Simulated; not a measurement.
# Co2Si2Bi, PBE: a self-consistent calculation at fixed positions

Program: an electronic-structure code (development build), plane waves with its own PAW datasets. The cell is a known structure type with other elements put in, then strained and with its atoms displaced. It was generated, and needn't be a real material.

## Input

Lengths are in Å, energies in eV and positions fractional. Keys for the starting density, mixing and convergence are left out.

```yaml
crystal:
  lattice:
    - [0.028046, 4.049694, -0.062471]
    - [4.132019, 0.028046, -0.070138]
    - [2.165295, 2.114812, -4.996597]
  atoms:
    - { symbol: Co, position: [0.810998, 0.289822, 0.448787] }
    - { symbol: Co, position: [0.282431, 0.736372, 0.485706] }
    - { symbol: Si, position: [0.361347, 0.403803, 0.236359] }
    - { symbol: Si, position: [0.621486, 0.597192, 0.752599] }
    - { symbol: Bi, position: [0.988767, 0.916146, 0.04916] }
kpoints:
  mp_grid: { grid: [5, 5, 4], shift: [0.0, 0.5, 0.5] }
magnetization:
  spin_polarized: false
scf:
  occupations: { method: fermi_dirac }
  lower_state_search: "off"
hamiltonian:
  pseudopotentials: { kind: paw }
  xc: pbe
basis:
  ecutwfc: 420
```

## Result

- Free energy: -23919.8316 eV per cell, -4783.9663 eV per atom (its zero depends on the PAW datasets)
- Energy extrapolated to zero smearing: -23919.7739 eV per cell
- Valence electrons: 57
- k-points at the start of the run: 50
- Spin: not polarised

Electrons near each atom are the smooth valence density's integral over a sphere (radii in Å: Co 1.39, Si 1.40, Bi 1.40). The spheres may overlap, only waves up to 11 Å⁻¹ are summed, and the values aren't ionic charges.

| Atom | Electrons |
|---|---|
| Co 1 | 16.93 |
| Co 2 | 16.74 |
| Si 3 | 3.98 |
| Si 4 | 3.42 |
| Bi 5 | 12.82 |

Long-wave Fourier components of the smooth valence density, as its integral over the cell times exp(-iG·r), in electrons:

| h k l | d, Å | Re | Im |
|---|---|---|---|
| 0 0 1 | 4.926 | -18.2 | -9.60 |
| 0 1 1 | 3.856 | 8.81 | 2.27 |
| 1 0 1 | 3.785 | 7.44 | -2.59 |
| 0 1 0 | 3.764 | 0.74 | 5.20 |
| 1 0 0 | 3.705 | 9.60 | -0.22 |
| 1 1 1 | 2.910 | -15.0 | 6.55 |
| 1 -1 0 | 2.872 | -15.5 | 2.05 |
| 0 1 2 | 2.614 | 9.07 | -0.05 |
| 1 0 2 | 2.589 | 3.08 | -3.65 |
| 1 1 2 | 2.557 | 29.5 | 0.65 |
| 0 1 -1 | 2.529 | 11.1 | 2.81 |
| 1 0 -1 | 2.513 | 2.50 | 4.62 |
| 1 -1 -1 | 2.484 | 26.6 | -10.1 |
| 1 -1 1 | 2.479 | 26.9 | -4.37 |

This state isn't known to be the ground state.
